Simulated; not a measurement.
# Sc10Ge6, a composed functional: a self-consistent calculation at fixed positions

Program: an electronic-structure code (development build), plane waves with its own PAW datasets. The cell is a known structure type with other elements put in, then strained and with its atoms displaced. It was generated, and needn't be a real material.

## Input

Lengths are in Å, energies in eV and positions fractional. Keys for the starting density, mixing and convergence are left out.

```yaml
crystal:
  lattice:
    - [7.961648, -0.034993, -0.224296]
    - [-4.011129, 6.988402, 0.000624]
    - [-0.162655, -0.093386, 5.857299]
  atoms:
    - { symbol: Sc, position: [0.229913, 0.997235, 0.257185] }
    - { symbol: Sc, position: [0.228432, 0.228103, 0.753833] }
    - { symbol: Sc, position: [0.999164, 0.233339, 0.254148] }
    - { symbol: Sc, position: [0.758228, 0.00672, 0.744986] }
    - { symbol: Sc, position: [0.750785, 0.755208, 0.260638] }
    - { symbol: Sc, position: [0.004402, 0.767056, 0.760851] }
    - { symbol: Sc, position: [0.345925, 0.680477, 0.002213] }
    - { symbol: Sc, position: [0.683467, 0.336928, 0.503166] }
    - { symbol: Sc, position: [0.676476, 0.331468, 0.007882] }
    - { symbol: Sc, position: [0.341799, 0.675462, 0.498484] }
    - { symbol: Ge, position: [0.604761, 0.99883, 0.261459] }
    - { symbol: Ge, position: [0.604707, 0.602698, 0.744792] }
    - { symbol: Ge, position: [0.996294, 0.608125, 0.254972] }
    - { symbol: Ge, position: [0.395532, 0.003812, 0.760837] }
    - { symbol: Ge, position: [0.383271, 0.390658, 0.243604] }
    - { symbol: Ge, position: [0.004479, 0.404993, 0.756006] }
kpoints:
  mp_grid: { grid: [3, 3, 3], shift: [0.0, 0.5, 0.5] }
magnetization:
  spin_polarized: false
scf:
  occupations: { method: methfessel_paxton, width: 0.0694 }
  lower_state_search: "off"
hamiltonian:
  pseudopotentials: { kind: paw }
  xc: { exchange: { rpbe: 0.31, rpw86: 0.69 }, correlation: pbe }
basis:
  ecutwfc: 420
```

## Result

- Free energy: -47431.5923 eV per cell, -2964.4745 eV per atom (its zero depends on the PAW datasets)
- Energy extrapolated to zero smearing: -47431.5926 eV per cell
- Valence electrons: 194
- k-points at the start of the run: 14
- Spin: not polarised

Electrons near each atom are the smooth valence density's integral over a sphere (radii in Å: Sc 1.40, Ge 1.40). The spheres may overlap, only waves up to 11 Å⁻¹ are summed, and the values aren't ionic charges.

| Atom | Electrons |
|---|---|
| Sc 1 | 9.49 |
| Sc 2 | 9.48 |
| Sc 3 | 9.53 |
| Sc 4 | 9.47 |
| Sc 5 | 9.50 |
| Sc 6 | 9.51 |
| Sc 7 | 9.62 |
| Sc 8 | 9.63 |
| Sc 9 | 9.62 |
| Sc 10 | 9.60 |
| Ge 11 | 13.17 |
| Ge 12 | 13.08 |
| Ge 13 | 13.14 |
| Ge 14 | 13.15 |
| Ge 15 | 13.10 |
| Ge 16 | 13.12 |

Long-wave Fourier components of the smooth valence density, as its integral over the cell times exp(-iG·r), in electrons:

| h k l | d, Å | Re | Im |
|---|---|---|---|
| 0 1 0 | 6.968 | -10.4 | 0.77 |
| 1 -1 0 | 6.937 | -13.2 | 0.55 |
| 1 0 0 | 6.877 | -11.0 | 0.58 |
| 0 0 1 | 5.848 | -0.60 | -0.49 |
| 1 0 -1 | 4.604 | -0.33 | -2.39 |
| 0 1 -1 | 4.553 | -0.60 | -1.25 |
| 1 -1 -1 | 4.545 | -1.31 | -0.07 |
| 0 1 1 | 4.410 | 0.00 | -0.81 |
| 1 -1 1 | 4.401 | 0.74 | -2.41 |
| 1 0 1 | 4.320 | 0.07 | -2.18 |
| 1 -2 0 | 4.029 | -11.4 | 0.42 |
| 1 1 0 | 3.994 | -12.1 | -4.10 |
| 2 -1 0 | 3.976 | -10.9 | -6.30 |
| 0 2 0 | 3.484 | 2.77 | -1.20 |

This state isn't known to be the ground state.
